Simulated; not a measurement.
# Se12Li2Pd2, a composed functional: a self-consistent calculation at fixed positions

Program: an electronic-structure code (development build), plane waves with its own PAW datasets. The cell is a known structure type with other elements put in, then strained and with its atoms displaced. It was generated, and needn't be a real material.

## Input

Lengths are in Å, energies in eV and positions fractional. Keys for the starting density, mixing and convergence are left out.

```yaml
crystal:
  lattice:
    - [2.844293, 5.410079, -0.073679]
    - [-5.843652, -0.044484, 0.0411]
    - [-2.726517, -1.716425, 11.862322]
  atoms:
    - { symbol: Se, position: [0.354245, 0.929754, 0.135504] }
    - { symbol: Se, position: [0.644355, 0.060051, 0.865915] }
    - { symbol: Se, position: [0.020001, 0.475872, 0.366486] }
    - { symbol: Se, position: [0.974415, 0.53373, 0.633773] }
    - { symbol: Li, position: [0.49005, 0.487178, 0.501113] }
    - { symbol: Se, position: [0.739333, 0.871428, 0.365445] }
    - { symbol: Se, position: [0.251339, 0.12696, 0.636512] }
    - { symbol: Li, position: [0.003745, 0.007337, 0.997584] }
    - { symbol: Se, position: [0.427084, 0.18446, 0.365717] }
    - { symbol: Se, position: [0.579298, 0.821597, 0.630106] }
    - { symbol: Se, position: [0.981685, 0.260752, 0.129011] }
    - { symbol: Se, position: [0.029291, 0.739714, 0.866436] }
    - { symbol: Se, position: [0.651683, 0.556046, 0.134776] }
    - { symbol: Se, position: [0.345012, 0.449348, 0.859973] }
    - { symbol: Pd, position: [0.69387, 0.209434, 0.249516] }
    - { symbol: Pd, position: [0.295832, 0.786995, 0.752752] }
kpoints:
  mp_grid: { grid: [4, 4, 2], shift: [0.0, 0.0, 0.0] }
magnetization:
  spin_polarized: false
scf:
  occupations: { method: fermi_dirac, width: 0.0121 }
  lower_state_search: "off"
hamiltonian:
  pseudopotentials: { kind: paw }
  xc: { exchange: pbe, correlation: lda }
basis:
  ecutwfc: 420
```

## Result

- Free energy: -80544.9592 eV per cell, -5034.0600 eV per atom (its zero depends on the PAW datasets)
- Energy extrapolated to zero smearing: -80544.9556 eV per cell
- Valence electrons: 234
- k-points at the start of the run: 20
- Spin: not polarised

Electrons near each atom are the smooth valence density's integral over a sphere (radii in Å: Se 1.40, Li 1.40, Pd 1.40). The spheres may overlap, only waves up to 11 Å⁻¹ are summed, and the values aren't ionic charges.

| Atom | Electrons |
|---|---|
| Se 1 | 14.90 |
| Se 2 | 14.92 |
| Se 3 | 14.91 |
| Se 4 | 14.94 |
| Li 5 | 2.85 |
| Se 6 | 14.99 |
| Se 7 | 15.00 |
| Li 8 | 2.85 |
| Se 9 | 14.91 |
| Se 10 | 14.81 |
| Se 11 | 14.84 |
| Se 12 | 14.97 |
| Se 13 | 14.91 |
| Se 14 | 14.99 |
| Pd 15 | 18.15 |
| Pd 16 | 18.27 |

Long-wave Fourier components of the smooth valence density, as its integral over the cell times exp(-iG·r), in electrons:

| h k l | d, Å | Re | Im |
|---|---|---|---|
| 0 0 1 | 11.825 | 0.04 | 0.47 |
| 0 0 2 | 5.913 | -46.3 | 0.28 |
| 1 0 0 | 5.326 | -13.3 | -0.75 |
| 1 0 -1 | 5.158 | -40.4 | -3.44 |
| 0 1 0 | 5.103 | 8.37 | 1.71 |
| 1 -1 -1 | 5.066 | 1.74 | 1.07 |
| 0 1 1 | 4.938 | -40.2 | 0.10 |
| 1 -1 0 | 4.929 | -38.5 | 0.07 |
| 1 0 1 | 4.602 | 40.2 | 0.66 |
| 0 1 -1 | 4.468 | 40.8 | 0.10 |
| 1 -1 -2 | 4.425 | 36.5 | 4.06 |
| 1 0 -2 | 4.294 | 15.7 | 2.60 |
| 1 -1 1 | 4.165 | -5.16 | 1.54 |
| 0 1 2 | 4.154 | -4.41 | -0.41 |

This state isn't known to be the ground state.
